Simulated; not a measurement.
# Cu, r2SCAN: a self-consistent calculation at fixed positions

Program: an electronic-structure code (development build), plane waves with its own PAW datasets. The system is an isolated atom, molecule or cluster in a periodic box.

## Input

Lengths are in Å, energies in eV and positions fractional. Keys for the starting density, mixing and convergence are left out.

```yaml
crystal:
  lattice:
    - [9.292145, 0.0, 0.0]
    - [0.0, 9.348145, 0.0]
    - [0.0, 0.0, 9.169982]
  atoms:
    - { symbol: Cu, position: [0.5, 0.5, 0.5], spin: 1.0 }
kpoints:
  mp_grid: { grid: [1, 1, 1], shift: [0.0, 0.0, 0.0] }
magnetization:
  spin_polarized: true
scf:
  occupations: { method: fermi_dirac, width: 0.0173 }
hamiltonian:
  pseudopotentials: { kind: paw }
  xc: r2scan
basis:
  ecutwfc: 500
```

## Result

- Free energy: -6627.3479 eV per cell, -6627.3479 eV per atom (its zero depends on the PAW datasets)
- Energy extrapolated to zero smearing: -6627.3479 eV per cell
- Valence electrons: 19
- k-points at the start of the run: 1
- Spin: collinear
- Total spin moment of the cell: about 1.0 μB

Electrons near each atom are the smooth valence density's integral over a sphere (radii in Å: Cu 1.40). The spheres may overlap, only waves up to 11 Å⁻¹ are summed, and the values aren't ionic charges. The spin moments are the program's own, from other spheres that don't overlap.

| Atom | Electrons | Spin moment, μB |
|---|---|---|
| Cu 1 | 17.92 | 1.00 |

Long-wave Fourier components of the smooth valence density, as its integral over the cell times exp(-iG·r), in electrons:

| h k l | d, Å | Re | Im |
|---|---|---|---|
| 0 1 0 | 9.348 | -18.4 | 0.00 |
| 1 0 0 | 9.292 | -18.4 | 0.00 |
| 0 0 1 | 9.170 | -18.4 | 0.00 |
| 1 1 0 | 6.590 | 17.8 | 0.00 |
| 1 -1 0 | 6.590 | 17.8 | 0.00 |
| 0 1 1 | 6.546 | 17.8 | 0.00 |
| 0 1 -1 | 6.546 | 17.8 | 0.00 |
| 1 0 1 | 6.527 | 17.8 | 0.00 |
| 1 0 -1 | 6.527 | 17.8 | 0.00 |
| 1 1 1 | 5.352 | -17.3 | 0.00 |
| 1 1 -1 | 5.352 | -17.3 | 0.00 |
| 1 -1 1 | 5.352 | -17.3 | 0.00 |
| 1 -1 -1 | 5.352 | -17.3 | 0.00 |
| 0 2 0 | 4.674 | 16.8 | 0.00 |

This state isn't known to be the ground state.
